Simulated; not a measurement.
# K, r2SCAN: a self-consistent calculation at fixed positions

Program: an electronic-structure code (development build), plane waves with its own PAW datasets. The cell is a known structure type with other elements put in, at an estimated volume. It was generated, and needn't be a real material.

## Input

Lengths are in Å, energies in eV and positions fractional. Keys for the starting density, mixing and convergence are left out.

```yaml
crystal:
  lattice:
    - [1.941109, 1.120701, 2.501324]
    - [-1.941109, 1.120701, 2.501324]
    - [0.0, -2.241402, 2.501324]
  atoms:
    - { symbol: K, position: [0.0, 0.0, 0.0] }
kpoints:
  mp_grid: { grid: [6, 6, 6], shift: [0.0, 0.0, 0.0] }
magnetization:
  spin_polarized: false
scf:
  occupations: { method: tetrahedron }
  lower_state_search: "off"
hamiltonian:
  pseudopotentials: { kind: paw }
  xc: r2scan
basis:
  ecutwfc: 500
```

## Result

- Free energy: -1541.5149 eV per cell, -1541.5149 eV per atom (its zero depends on the PAW datasets)
- Valence electrons: 9
- k-points at the start of the run: 32
- Spin: not polarised

Electrons near each atom are the smooth valence density's integral over a sphere (radii in Å: K 1.40). The spheres may overlap, only waves up to 11 Å⁻¹ are summed, and the values aren't ionic charges.

| Atom | Electrons |
|---|---|
| K 1 | 7.92 |

Long-wave Fourier components of the smooth valence density, as its integral over the cell times exp(-iG·r), in electrons:

| h k l | d, Å | Re | Im |
|---|---|---|---|
| 0 0 1 | 3.068 | 5.05 | 0.00 |
| 0 1 0 | 3.068 | 5.05 | 0.00 |
| 1 0 0 | 3.068 | 5.05 | 0.00 |
| 0 1 1 | 2.504 | 4.18 | 0.00 |
| 1 0 1 | 2.504 | 4.18 | 0.00 |
| 1 1 0 | 2.504 | 4.18 | 0.00 |
| 1 1 1 | 2.501 | 4.16 | 0.00 |
| 1 0 -1 | 1.941 | 2.80 | 0.00 |
| 0 1 -1 | 1.941 | 2.80 | 0.00 |
| 1 -1 0 | 1.941 | 2.80 | 0.00 |
| 1 1 -1 | 1.640 | 1.85 | 0.00 |
| 1 -1 1 | 1.640 | 1.85 | 0.00 |
| 1 -1 -1 | 1.640 | 1.85 | 0.00 |
| 1 1 2 | 1.638 | 1.83 | 0.00 |

This state isn't known to be the ground state.
